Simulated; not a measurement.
# Nd2Co2SiC, PBE: a self-consistent calculation at fixed positions

Program: an electronic-structure code (development build), plane waves with its own PAW datasets. The cell matches entry 4338729 of the Crystallography Open Database, at 1.006 times its volume per atom.

## Input

Lengths are in Å, energies in eV and positions fractional. Keys for the starting density, mixing and convergence are left out.

```yaml
crystal:
  lattice:
    - [-1.99270481, 3.0526755, 4.45979159]
    - [1.99270481, -3.0526755, 4.45979159]
    - [1.99270481, 3.0526755, -4.45979159]
  atoms:
    - { symbol: Nd, position: [0.30941, 0.80941, 0.5] }
    - { symbol: Nd, position: [0.69059, 0.19059, 0.5] }
    - { symbol: Co, position: [0.7949, 0.5, 0.2949] }
    - { symbol: Co, position: [0.2051, 0.5, 0.7051] }
    - { symbol: Si, position: [0.0, 0.0, 0.0] }
    - { symbol: C, position: [0.5, 0.5, 0.0] }
kpoints:
  mp_grid: { grid: [4, 5, 5], shift: [0.5, 0.5, 0.0] }
magnetization:
  spin_polarized: true
scf:
  occupations: { method: fermi_dirac }
hamiltonian:
  pseudopotentials: { kind: paw }
  xc: pbe
basis:
  ecutwfc: 420
```

## Result

- Free energy: -25803.8158 eV per cell, -4300.6360 eV per atom (its zero depends on the PAW datasets)
- Energy extrapolated to zero smearing: -25803.6538 eV per cell
- Valence electrons: 70
- k-points at the start of the run: 50
- Spin: collinear
- Total spin moment of the cell: about 6.9 μB

Electrons near each atom are the smooth valence density's integral over a sphere (radii in Å: Nd 1.40, Co 1.39, Si 1.40, C 1.06). The spheres may overlap, only waves up to 11 Å⁻¹ are summed, and the values aren't ionic charges. The spin moments are the program's own, from other spheres that don't overlap.

| Atom | Electrons | Spin moment, μB |
|---|---|---|
| Nd 1 | 11.59 | 3.17 |
| Nd 2 | 11.59 | 3.17 |
| Co 3 | 17.24 | -0.05 |
| Co 4 | 17.24 | -0.05 |
| Si 5 | 3.48 | -0.01 |
| C 6 | 3.97 | -0.01 |

Long-wave Fourier components of the smooth valence density, as its integral over the cell times exp(-iG·r), in electrons:

| h k l | d, Å | Re | Im |
|---|---|---|---|
| 0 1 -1 | 5.038 | 0.15 | 0.00 |
| 1 0 0 | 5.038 | 0.15 | 0.00 |
| 1 1 -1 | 4.460 | 21.0 | 0.00 |
| 0 1 0 | 3.639 | -22.8 | 0.00 |
| 1 0 -1 | 3.639 | -22.8 | 0.00 |
| 0 0 1 | 3.337 | -18.3 | 0.00 |
| 1 -1 0 | 3.337 | -18.3 | 0.00 |
| 1 -1 1 | 3.053 | -4.50 | 0.00 |
| 1 2 -2 | 2.673 | 15.3 | 0.00 |
| 2 1 -1 | 2.673 | 15.3 | 0.00 |
| 0 2 -1 | 2.672 | 4.48 | 0.00 |
| 1 1 0 | 2.672 | 4.48 | 0.00 |
| 1 1 -2 | 2.672 | 4.48 | 0.00 |
| 2 0 -1 | 2.672 | 4.48 | 0.00 |

This state isn't known to be the ground state. An open f shell has many self-consistent states, and a run often ends in a higher one.
